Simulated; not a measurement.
# HC, B3LYP5: a self-consistent calculation at fixed positions

Program: an electronic-structure code (development build), plane waves with its own PAW datasets. The system is an isolated atom, molecule or cluster in a periodic box.

## Input

Lengths are in Å, energies in eV and positions fractional. Keys for the starting density, mixing and convergence are left out.

```yaml
crystal:
  lattice:
    - [10.679634, 0.0, 0.0]
    - [0.0, 10.679634, 0.0]
    - [0.0, 0.0, 10.679634]
  atoms:
    - { symbol: H, position: [0.5, 0.5, 0.446364881], spin: 0.5 }
    - { symbol: C, position: [0.5, 0.5, 0.553635119], spin: 0.5 }
kpoints:
  mp_grid: { grid: [1, 1, 1], shift: [0, 0, 0] }
magnetization:
  spin_polarized: true
scf:
  occupations: { method: gaussian, width: 0.0281 }
hamiltonian:
  pseudopotentials: { kind: paw }
  xc: b3lyp5
basis:
  ecutwfc: 420
```

## Result

- Free energy: -261.4857 eV per cell, -130.7428 eV per atom (its zero depends on the PAW datasets)
- Valence electrons: 5
- Spin: collinear
- Total spin moment of the cell: about 1.0 μB

Electrons near each atom are the smooth valence density's integral over a sphere (radii in Å: H 0.66, C 1.06). The spheres may overlap, only waves up to 11 Å⁻¹ are summed, and the values aren't ionic charges. The spin moments are the program's own, from other spheres that don't overlap.

| Atom | Electrons | Spin moment, μB |
|---|---|---|
| H 1 | 0.83 | 0.00 |
| C 2 | 3.24 | 0.22 |

Long-wave Fourier components of the smooth valence density, as its integral over the cell times exp(-iG·r), in electrons:

| h k l | d, Å | Re | Im |
|---|---|---|---|
| 0 0 1 | 10.680 | -4.43 | 1.08 |
| 0 1 0 | 10.680 | -4.76 | 0.00 |
| 1 0 0 | 10.680 | -4.77 | 0.00 |
| 0 1 1 | 7.552 | 4.22 | -1.02 |
| 0 1 -1 | 7.552 | 4.22 | 1.02 |
| 1 0 1 | 7.552 | 4.23 | -1.02 |
| 1 0 -1 | 7.552 | 4.23 | 1.02 |
| 1 1 0 | 7.552 | 4.61 | 0.00 |
| 1 -1 0 | 7.552 | 4.48 | 0.00 |
| 1 1 1 | 6.166 | -4.10 | 0.98 |
| 1 1 -1 | 6.166 | -4.10 | -0.98 |
| 1 -1 1 | 6.166 | -3.98 | 0.94 |
| 1 -1 -1 | 6.166 | -3.98 | -0.94 |
| 0 0 2 | 5.340 | 3.04 | -1.64 |

This state isn't known to be the ground state.
